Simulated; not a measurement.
# Si3Pt9Li3, r2SCAN: a self-consistent calculation at fixed positions

Program: an electronic-structure code (development build), plane waves with its own PAW datasets. The cell is a known structure type with other elements put in, then strained and with its atoms displaced. It was generated, and needn't be a real material.

## Input

Lengths are in Å, energies in eV and positions fractional. Keys for the starting density, mixing and convergence are left out.

```yaml
crystal:
  lattice:
    - [4.940274, 8.602919, 0.017345]
    - [-4.772609, 8.506118, 0.098591]
    - [-0.024349, 0.02006, 2.941343]
  atoms:
    - { symbol: Si, position: [0.99973, 0.003901, 0.496866] }
    - { symbol: Si, position: [0.33014, 0.330967, 0.994419] }
    - { symbol: Si, position: [0.666059, 0.667783, 0.956429] }
    - { symbol: Pt, position: [0.520504, 0.320446, 0.521343] }
    - { symbol: Pt, position: [0.322911, 0.165423, 0.496464] }
    - { symbol: Pt, position: [0.156446, 0.516684, 0.510779] }
    - { symbol: Pt, position: [0.837448, 0.676882, 0.529604] }
    - { symbol: Pt, position: [0.484491, 0.832456, 0.483622] }
    - { symbol: Pt, position: [0.666177, 0.497646, 0.501771] }
    - { symbol: Li, position: [0.325434, 0.673033, 0.008551] }
    - { symbol: Li, position: [0.66802, 0.995154, 0.006461] }
    - { symbol: Li, position: [0.997647, 0.334805, 0.006501] }
    - { symbol: Pt, position: [0.820718, 0.174626, 0.014779] }
    - { symbol: Pt, position: [0.182473, 0.995503, 0.009701] }
    - { symbol: Pt, position: [0.004511, 0.81841, 0.990744] }
kpoints:
  mp_grid: { grid: [2, 2, 6], shift: [0.0, 0.5, 0.5] }
magnetization:
  spin_polarized: false
scf:
  occupations: { method: fermi_dirac, width: 0.0125 }
  lower_state_search: "off"
hamiltonian:
  pseudopotentials: { kind: paw }
  xc: r2scan
basis:
  ecutwfc: 500
```

## Result

- Free energy: -115371.6206 eV per cell, -7691.4414 eV per atom (its zero depends on the PAW datasets)
- Energy extrapolated to zero smearing: -115371.6183 eV per cell
- Valence electrons: 183
- k-points at the start of the run: 12
- Spin: not polarised

Electrons near each atom are the smooth valence density's integral over a sphere (radii in Å: Si 1.40, Pt 1.40, Li 1.40). The spheres may overlap, only waves up to 11 Å⁻¹ are summed, and the values aren't ionic charges.

| Atom | Electrons |
|---|---|
| Si 1 | 4.85 |
| Si 2 | 4.95 |
| Si 3 | 5.34 |
| Pt 4 | 17.09 |
| Pt 5 | 17.25 |
| Pt 6 | 17.20 |
| Pt 7 | 17.20 |
| Pt 8 | 17.25 |
| Pt 9 | 17.26 |
| Li 10 | 2.53 |
| Li 11 | 2.49 |
| Li 12 | 2.46 |
| Pt 13 | 17.20 |
| Pt 14 | 17.15 |
| Pt 15 | 17.15 |

Long-wave Fourier components of the smooth valence density, as its integral over the cell times exp(-iG·r), in electrons:

| h k l | d, Å | Re | Im |
|---|---|---|---|
| 1 1 0 | 8.553 | 1.03 | -0.13 |
| 1 0 0 | 8.518 | -0.05 | -0.34 |
| 0 1 0 | 8.373 | 0.28 | 2.35 |
| 2 1 0 | 4.960 | 13.9 | 39.7 |
| 1 2 0 | 4.875 | 19.7 | -35.7 |
| 1 -1 0 | 4.855 | 16.1 | -37.5 |
| 2 2 0 | 4.276 | -4.98 | -0.43 |
| 2 0 0 | 4.259 | -4.28 | -2.87 |
| 0 2 0 | 4.187 | -7.03 | -2.78 |
| 3 2 0 | 3.247 | 2.37 | 2.02 |
| 3 1 0 | 3.241 | 4.87 | -0.39 |
| 2 3 0 | 3.207 | 4.82 | -3.43 |
| 2 -1 0 | 3.192 | -0.45 | 1.10 |
| 1 3 0 | 3.178 | 3.51 | -2.26 |

This state isn't known to be the ground state.
